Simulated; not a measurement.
# La3Ga, a composed functional: a self-consistent calculation at fixed positions

Program: an electronic-structure code (development build), plane waves with its own PAW datasets. The cell is a known structure type with other elements put in, at an estimated volume. It was generated, and needn't be a real material.

## Input

Lengths are in Å, energies in eV and positions fractional. Keys for the starting density, mixing and convergence are left out.

```yaml
crystal:
  lattice:
    - [5.483498, 0.0, 0.0]
    - [0.0, 5.483498, 0.0]
    - [0.0, 0.0, 5.483498]
  atoms:
    - { symbol: La, position: [0.0, 0.5, 0.5] }
    - { symbol: La, position: [0.5, 0.0, 0.5] }
    - { symbol: La, position: [0.5, 0.5, 0.0] }
    - { symbol: Ga, position: [0.0, 0.0, 0.0] }
kpoints:
  mp_grid: { grid: [4, 4, 4], shift: [0.0, 0.0, 0.0] }
magnetization:
  spin_polarized: false
scf:
  occupations: { method: methfessel_paxton, width: 0.0756 }
  lower_state_search: "off"
hamiltonian:
  pseudopotentials: { kind: paw }
  xc:
    exchange: { pbe: { weight: 1.0, kappa: 0.506, mu: 0.2674 } }
    correlation: { pbe: { weight: 1.0, beta: 0.0784 } }
basis:
  ecutwfc: 420
```

## Result

- Free energy: -22625.8932 eV per cell, -5656.4733 eV per atom (its zero depends on the PAW datasets)
- Energy extrapolated to zero smearing: -22625.8898 eV per cell
- Valence electrons: 46
- k-points at the start of the run: 10
- Spin: not polarised

Electrons near each atom are the smooth valence density's integral over a sphere (radii in Å: La 1.40, Ga 1.40). The spheres may overlap, only waves up to 11 Å⁻¹ are summed, and the values aren't ionic charges.

| Atom | Electrons |
|---|---|
| La 1 | 8.15 |
| La 2 | 8.15 |
| La 3 | 8.15 |
| Ga 4 | 11.65 |

Long-wave Fourier components of the smooth valence density, as its integral over the cell times exp(-iG·r), in electrons:

| h k l | d, Å | Re | Im |
|---|---|---|---|
| 0 0 1 | 5.484 | 3.73 | 0.00 |
| 0 1 0 | 5.484 | 3.73 | 0.00 |
| 1 0 0 | 5.484 | 3.73 | 0.00 |
| 0 1 1 | 3.877 | 4.70 | 0.00 |
| 0 1 -1 | 3.877 | 4.70 | 0.00 |
| 1 0 1 | 3.877 | 4.70 | 0.00 |
| 1 0 -1 | 3.877 | 4.70 | 0.00 |
| 1 1 0 | 3.877 | 4.70 | 0.00 |
| 1 -1 0 | 3.877 | 4.70 | 0.00 |
| 1 1 1 | 3.166 | 22.1 | 0.00 |
| 1 1 -1 | 3.166 | 22.1 | 0.00 |
| 1 -1 1 | 3.166 | 22.1 | 0.00 |
| 1 -1 -1 | 3.166 | 22.1 | 0.00 |
| 0 0 2 | 2.742 | 18.7 | 0.00 |

This state isn't known to be the ground state.
